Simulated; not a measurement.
# La4Cd2As4, a composed functional: a self-consistent calculation at fixed positions

Program: an electronic-structure code (development build), plane waves with its own PAW datasets. The cell is a known structure type with other elements put in, then strained and with its atoms displaced. It was generated, and needn't be a real material.

## Input

Lengths are in Å, energies in eV and positions fractional. Keys for the starting density, mixing and convergence are left out.

```yaml
crystal:
  lattice:
    - [4.489077, 0.173057, 0.095646]
    - [1.913638, -8.173478, 0.377811]
    - [-0.158257, 0.285553, -7.935823]
  atoms:
    - { symbol: La, position: [0.31556, 0.408391, 0.422434] }
    - { symbol: La, position: [0.685857, 0.578789, 0.969842] }
    - { symbol: La, position: [0.442564, 0.094327, 0.770825] }
    - { symbol: La, position: [0.517376, 0.96927, 0.308262] }
    - { symbol: Cd, position: [0.081723, 0.805516, 0.559225] }
    - { symbol: Cd, position: [0.925847, 0.205112, 0.108549] }
    - { symbol: As, position: [0.17771, 0.922118, 0.966105] }
    - { symbol: As, position: [0.900251, 0.094203, 0.484154] }
    - { symbol: As, position: [0.261627, 0.345429, 0.999772] }
    - { symbol: As, position: [0.713861, 0.646403, 0.511096] }
kpoints:
  mp_grid: { grid: [3, 1, 2], shift: [0, 0, 0] }
magnetization:
  spin_polarized: false
scf:
  occupations: { method: fermi_dirac, width: 0.0293 }
hamiltonian:
  pseudopotentials: { kind: paw }
  xc: { preset: r2scan0, exx: 0.367 }
basis:
  ecutwfc: 500
```

## Result

The hybrid ran on the mesh above. Its free energy and density were then corrected to a 4×3×3 mesh, by adding the change that an r2SCAN run showed between the two meshes.

- Free energy: -61054.0280 eV per cell, -6105.4028 eV per atom (its zero depends on the PAW datasets)
- Valence electrons: 144
- k-points at the start of the run: 4
- Spin: not polarised

Electrons near each atom are the smooth valence density's integral over a sphere (radii in Å: La 1.40, Cd 1.40, As 1.40). The spheres may overlap, only waves up to 11 Å⁻¹ are summed, and the values aren't ionic charges.

| Atom | Electrons |
|---|---|
| La 1 | 8.07 |
| La 2 | 8.04 |
| La 3 | 8.27 |
| La 4 | 8.32 |
| Cd 5 | 18.97 |
| Cd 6 | 19.00 |
| As 7 | 14.19 |
| As 8 | 14.42 |
| As 9 | 14.42 |
| As 10 | 14.24 |

Long-wave Fourier components of the smooth valence density, as its integral over the cell times exp(-iG·r), in electrons:

| h k l | d, Å | Re | Im |
|---|---|---|---|
| 0 1 0 | 8.223 | 20.3 | -6.22 |
| 0 0 1 | 7.912 | -4.29 | -4.48 |
| 0 1 -1 | 5.939 | 12.8 | -31.5 |
| 0 1 1 | 5.490 | -19.9 | -29.3 |
| 1 0 0 | 4.409 | 23.0 | -6.44 |
| 1 1 0 | 4.232 | 14.1 | -9.00 |
| 0 2 0 | 4.112 | -8.22 | -2.60 |
| 0 0 2 | 3.956 | 59.2 | -7.91 |
| 1 0 -1 | 3.892 | -11.9 | -15.5 |
| 1 1 -1 | 3.835 | 1.58 | -16.9 |
| 1 0 1 | 3.813 | 5.27 | -21.9 |
| 0 2 -1 | 3.771 | 1.98 | 14.9 |
| 0 1 -2 | 3.679 | -2.34 | 9.94 |
| 1 1 1 | 3.637 | -11.8 | -20.0 |

This state isn't known to be the ground state.
